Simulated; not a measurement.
# La2N6Co2, PBE: a self-consistent calculation at fixed positions

Program: an electronic-structure code (development build), plane waves with its own PAW datasets. The cell is a known structure type with other elements put in, then strained and with its atoms displaced. It was generated, and needn't be a real material.

## Input

Lengths are in Å, energies in eV and positions fractional. Keys for the starting density, mixing and convergence are left out.

```yaml
crystal:
  lattice:
    - [5.37115, -0.004426, 0.054429]
    - [2.60093, 4.800403, -0.041143]
    - [2.648526, 1.502442, 4.670645]
  atoms:
    - { symbol: La, position: [0.221674, 0.262518, 0.2669] }
    - { symbol: La, position: [0.730551, 0.733224, 0.783834] }
    - { symbol: "N", position: [0.20417, 0.286035, 0.771799] }
    - { symbol: "N", position: [0.749258, 0.207835, 0.2865] }
    - { symbol: "N", position: [0.303704, 0.750702, 0.210043] }
    - { symbol: "N", position: [0.813574, 0.697128, 0.215783] }
    - { symbol: "N", position: [0.238098, 0.804555, 0.718672] }
    - { symbol: "N", position: [0.705494, 0.247208, 0.787114] }
    - { symbol: Co, position: [0.98754, 0.020358, 0.977401] }
    - { symbol: Co, position: [0.513273, 0.454805, 0.520706] }
kpoints:
  mp_grid: { grid: [4, 4, 4], shift: [0.5, 0.5, 0.5] }
magnetization:
  spin_polarized: false
scf:
  occupations: { method: fermi_dirac }
  lower_state_search: "off"
hamiltonian:
  pseudopotentials: { kind: paw }
  xc: pbe
basis:
  ecutwfc: 420
```

## Result

- Free energy: -25055.2081 eV per cell, -2505.5208 eV per atom (its zero depends on the PAW datasets)
- Energy extrapolated to zero smearing: -25054.9641 eV per cell
- Valence electrons: 86
- k-points at the start of the run: 32
- Spin: not polarised

Electrons near each atom are the smooth valence density's integral over a sphere (radii in Å: La 1.40, N 1.02, Co 1.39). The spheres may overlap, only waves up to 11 Å⁻¹ are summed, and the values aren't ionic charges.

| Atom | Electrons |
|---|---|
| La 1 | 8.27 |
| La 2 | 8.28 |
| N 3 | 4.76 |
| N 4 | 4.71 |
| N 5 | 4.62 |
| N 6 | 4.67 |
| N 7 | 4.68 |
| N 8 | 4.81 |
| Co 9 | 17.79 |
| Co 10 | 17.57 |

Long-wave Fourier components of the smooth valence density, as its integral over the cell times exp(-iG·r), in electrons:

| h k l | d, Å | Re | Im |
|---|---|---|---|
| 0 0 1 | 4.664 | 2.47 | 3.93 |
| 0 1 0 | 4.590 | -0.52 | -6.16 |
| 1 0 0 | 4.444 | 0.95 | 2.31 |
| 1 1 1 | 4.400 | -1.03 | 0.28 |
| 1 0 1 | 3.959 | 23.1 | 0.42 |
| 0 1 1 | 3.896 | 23.1 | 5.25 |
| 1 1 0 | 3.891 | 23.3 | 0.03 |
| 0 1 -1 | 2.875 | 23.0 | 2.75 |
| 1 1 2 | 2.782 | 24.0 | 1.67 |
| 1 0 -1 | 2.780 | 24.3 | 1.93 |
| 1 -1 0 | 2.771 | 22.8 | -1.73 |
| 1 2 1 | 2.727 | 24.3 | 3.60 |
| 2 1 1 | 2.685 | 24.1 | 3.35 |
| 1 0 2 | 2.433 | -4.18 | 7.79 |

This state isn't known to be the ground state.
